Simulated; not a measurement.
# AuSn2Ag2, r2SCAN: a self-consistent calculation at fixed positions

Program: an electronic-structure code (development build), plane waves with its own PAW datasets. The cell is a known structure type with other elements put in, at an estimated volume. It was generated, and needn't be a real material.

## Input

Lengths are in Å, energies in eV and positions fractional. Keys for the starting density, mixing and convergence are left out.

```yaml
crystal:
  lattice:
    - [0.0, 4.465333, 0.0]
    - [4.465333, 0.0, 0.0]
    - [2.232667, 2.232667, -5.607961]
  atoms:
    - { symbol: Au, position: [0.0, 0.0, 0.0] }
    - { symbol: Sn, position: [0.381, 0.381, 0.238] }
    - { symbol: Sn, position: [0.619, 0.619, 0.762] }
    - { symbol: Ag, position: [0.75, 0.25, 0.5] }
    - { symbol: Ag, position: [0.25, 0.75, 0.5] }
kpoints:
  mp_grid: { grid: [4, 4, 3], shift: [0.5, 0.5, 0.5] }
magnetization:
  spin_polarized: false
scf:
  occupations: { method: fermi_dirac, width: 0.0682 }
  lower_state_search: "off"
hamiltonian:
  pseudopotentials: { kind: paw }
  xc: r2scan
basis:
  ecutwfc: 500
```

## Result

- Free energy: -40446.5987 eV per cell, -8089.3197 eV per atom (its zero depends on the PAW datasets)
- Energy extrapolated to zero smearing: -40446.5876 eV per cell
- Valence electrons: 85
- k-points at the start of the run: 16
- Spin: not polarised

Electrons near each atom are the smooth valence density's integral over a sphere (radii in Å: Au 1.40, Sn 1.40, Ag 1.40). The spheres may overlap, only waves up to 11 Å⁻¹ are summed, and the values aren't ionic charges.

| Atom | Electrons |
|---|---|
| Au 1 | 17.66 |
| Sn 2 | 12.36 |
| Sn 3 | 12.36 |
| Ag 4 | 18.21 |
| Ag 5 | 18.21 |

Long-wave Fourier components of the smooth valence density, as its integral over the cell times exp(-iG·r), in electrons:

| h k l | d, Å | Re | Im |
|---|---|---|---|
| 0 0 1 | 5.608 | -15.2 | 0.00 |
| 0 1 1 | 4.149 | -0.29 | 0.00 |
| 1 0 1 | 4.149 | -0.29 | 0.00 |
| 0 1 0 | 4.149 | -0.29 | 0.00 |
| 1 0 0 | 4.149 | -0.29 | 0.00 |
| 1 1 1 | 3.158 | 3.13 | 0.00 |
| 1 -1 0 | 3.158 | 3.13 | 0.00 |
| 0 1 2 | 2.867 | 21.0 | 0.00 |
| 0 1 -1 | 2.867 | 21.0 | 0.00 |
| 1 0 2 | 2.867 | 21.0 | 0.00 |
| 1 0 -1 | 2.867 | 21.0 | 0.00 |
| 0 0 2 | 2.804 | 20.0 | 0.00 |
| 1 1 0 | 2.751 | 35.5 | 0.00 |
| 1 1 2 | 2.751 | 35.5 | 0.00 |

This state isn't known to be the ground state.
